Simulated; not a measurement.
# Ca2Co2Ga3Ir, a composed functional: a self-consistent calculation at fixed positions

Program: an electronic-structure code (development build), plane waves with its own PAW datasets. The cell is a crystal's, with a point defect. It was generated, and needn't be a real material.

## Input

Lengths are in Å, energies in eV and positions fractional. Keys for the starting density, mixing and convergence are left out.

```yaml
crystal:
  lattice:
    - [4.044278, 0.015109, -0.012203]
    - [2.002844, -5.242233, 0.036911]
    - [0.020928, 0.057764, -6.855167]
  atoms:
    - { symbol: Ca, position: [0.461797, 0.138961, 0.232749] }
    - { symbol: Ca, position: [0.640537, 0.899762, 0.715469] }
    - { symbol: Co, position: [0.327953, 0.410593, 0.746265] }
    - { symbol: Co, position: [0.647941, 0.556187, 0.243226] }
    - { symbol: Ga, position: [0.161417, 0.625942, 0.419996] }
    - { symbol: Ga, position: [0.771267, 0.35428, 0.964742] }
    - { symbol: Ga, position: [0.832763, 0.370122, 0.584092] }
    - { symbol: Ir, position: [0.183598, 0.627561, 0.09331] }
kpoints:
  mp_grid: { grid: [3, 2, 2], shift: [0, 0, 0] }
magnetization:
  spin_polarized: false
scf:
  occupations: { method: gaussian, width: 0.0781 }
hamiltonian:
  pseudopotentials: { kind: paw }
  xc:
    exchange: pbe
    correlation: pbe
    exx: { coeff: 0.372, omega: 0.259 }
basis:
  ecutwfc: 420
```

## Result

The hybrid ran on the mesh above. Its free energy and density were then corrected to a 5×4×3 mesh, by adding the change that a PBE run showed between the two meshes.

- Free energy: -37169.2826 eV per cell, -4646.1603 eV per atom (its zero depends on the PAW datasets)
- Valence electrons: 110
- k-points at the start of the run: 8
- Spin: not polarised

Electrons near each atom are the smooth valence density's integral over a sphere (radii in Å: Ca 1.40, Co 1.39, Ga 1.40, Ir 1.40). The spheres may overlap, only waves up to 11 Å⁻¹ are summed, and the values aren't ionic charges.

| Atom | Electrons |
|---|---|
| Ca 1 | 8.54 |
| Ca 2 | 8.43 |
| Co 3 | 17.03 |
| Co 4 | 17.85 |
| Ga 5 | 12.65 |
| Ga 6 | 12.47 |
| Ga 7 | 12.32 |
| Ir 8 | 16.51 |

Long-wave Fourier components of the smooth valence density, as its integral over the cell times exp(-iG·r), in electrons:

| h k l | d, Å | Re | Im |
|---|---|---|---|
| 0 0 1 | 6.854 | 2.99 | -5.70 |
| 0 1 0 | 5.249 | -48.6 | -3.35 |
| 0 1 -1 | 4.201 | -19.7 | -7.34 |
| 0 1 1 | 4.135 | 15.9 | 4.23 |
| 1 0 0 | 3.783 | -9.04 | 1.55 |
| 1 1 0 | 3.765 | 8.37 | 10.3 |
| 0 0 2 | 3.427 | -15.7 | -12.3 |
| 1 0 1 | 3.329 | -2.94 | 1.98 |
| 1 1 -1 | 3.300 | 14.4 | 6.81 |
| 1 1 1 | 3.299 | -1.24 | -5.33 |
| 1 0 -1 | 3.296 | -4.37 | -1.07 |
| 0 1 -2 | 2.892 | 2.21 | -2.89 |
| 0 1 2 | 2.848 | -0.19 | 2.72 |
| 1 -1 0 | 2.656 | -14.3 | -1.47 |

This state isn't known to be the ground state.
